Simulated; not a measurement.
# Be3F6, HSE06: a self-consistent calculation at fixed positions

Program: an electronic-structure code (development build), plane waves with its own PAW datasets. The cell is strained, with displaced atoms. It was generated, and needn't be a real material.

## Input

Lengths are in Å, energies in eV and positions fractional. Keys for the starting density, mixing and convergence are left out.

```yaml
crystal:
  lattice:
    - [4.60014, -0.059979, -0.061763]
    - [-2.352013, 3.90452, 0.104965]
    - [-0.068311, 0.094613, 5.108344]
  atoms:
    - { symbol: Be, position: [0.466396, 0.028973, 0.333921] }
    - { symbol: Be, position: [0.971466, 0.459859, 0.657203] }
    - { symbol: Be, position: [0.548085, 0.565325, 0.995585] }
    - { symbol: F, position: [0.413341, 0.283001, 0.209639] }
    - { symbol: F, position: [0.757203, 0.150261, 0.537243] }
    - { symbol: F, position: [0.880454, 0.593357, 0.904522] }
    - { symbol: F, position: [0.278524, 0.419803, 0.799461] }
    - { symbol: F, position: [0.176517, 0.73806, 0.465742] }
    - { symbol: F, position: [0.571557, 0.865308, 0.12013] }
kpoints:
  mp_grid: { grid: [3, 3, 2], shift: [0, 0, 0] }
magnetization:
  spin_polarized: false
scf:
  occupations: { method: fermi_dirac }
hamiltonian:
  pseudopotentials: { kind: paw }
  xc: hse06
basis:
  ecutwfc: 420
```

## Result

The hybrid ran on the mesh above. Its free energy and density were then corrected to a 5×5×4 mesh, by adding the change that a PBE run showed between the two meshes.

- Free energy: -5139.7171 eV per cell, -571.0797 eV per atom (its zero depends on the PAW datasets)
- Valence electrons: 48
- k-points at the start of the run: 10
- Spin: not polarised

Electrons near each atom are the smooth valence density's integral over a sphere (radii in Å: Be 1.31, F 0.96). The spheres may overlap, only waves up to 11 Å⁻¹ are summed, and the values aren't ionic charges.

| Atom | Electrons |
|---|---|
| Be 1 | 7.11 |
| Be 2 | 6.71 |
| Be 3 | 6.91 |
| F 4 | 6.92 |
| F 5 | 6.92 |
| F 6 | 6.85 |
| F 7 | 6.88 |
| F 8 | 6.93 |
| F 9 | 6.89 |

Long-wave Fourier components of the smooth valence density, as its integral over the cell times exp(-iG·r), in electrons:

| h k l | d, Å | Re | Im |
|---|---|---|---|
| 0 0 1 | 5.104 | 1.06 | -0.77 |
| 1 -1 0 | 3.999 | -6.24 | 1.61 |
| 1 0 0 | 3.909 | -5.10 | -1.61 |
| 0 1 0 | 3.872 | -5.21 | 0.14 |
| 1 -1 -1 | 3.214 | 13.3 | -1.57 |
| 0 1 1 | 3.141 | -5.56 | -6.12 |
| 1 0 -1 | 3.109 | -4.47 | -7.68 |
| 1 0 1 | 3.099 | -5.57 | 11.9 |
| 1 -1 1 | 3.086 | 7.41 | -1.39 |
| 0 1 -1 | 3.031 | -6.73 | 11.2 |
| 0 0 2 | 2.552 | 2.74 | 0.00 |
| 2 -1 0 | 2.299 | -6.68 | -11.1 |
| 1 -2 0 | 2.276 | -6.64 | 13.0 |
| 1 1 0 | 2.226 | -3.95 | 10.6 |

This state isn't known to be the ground state.
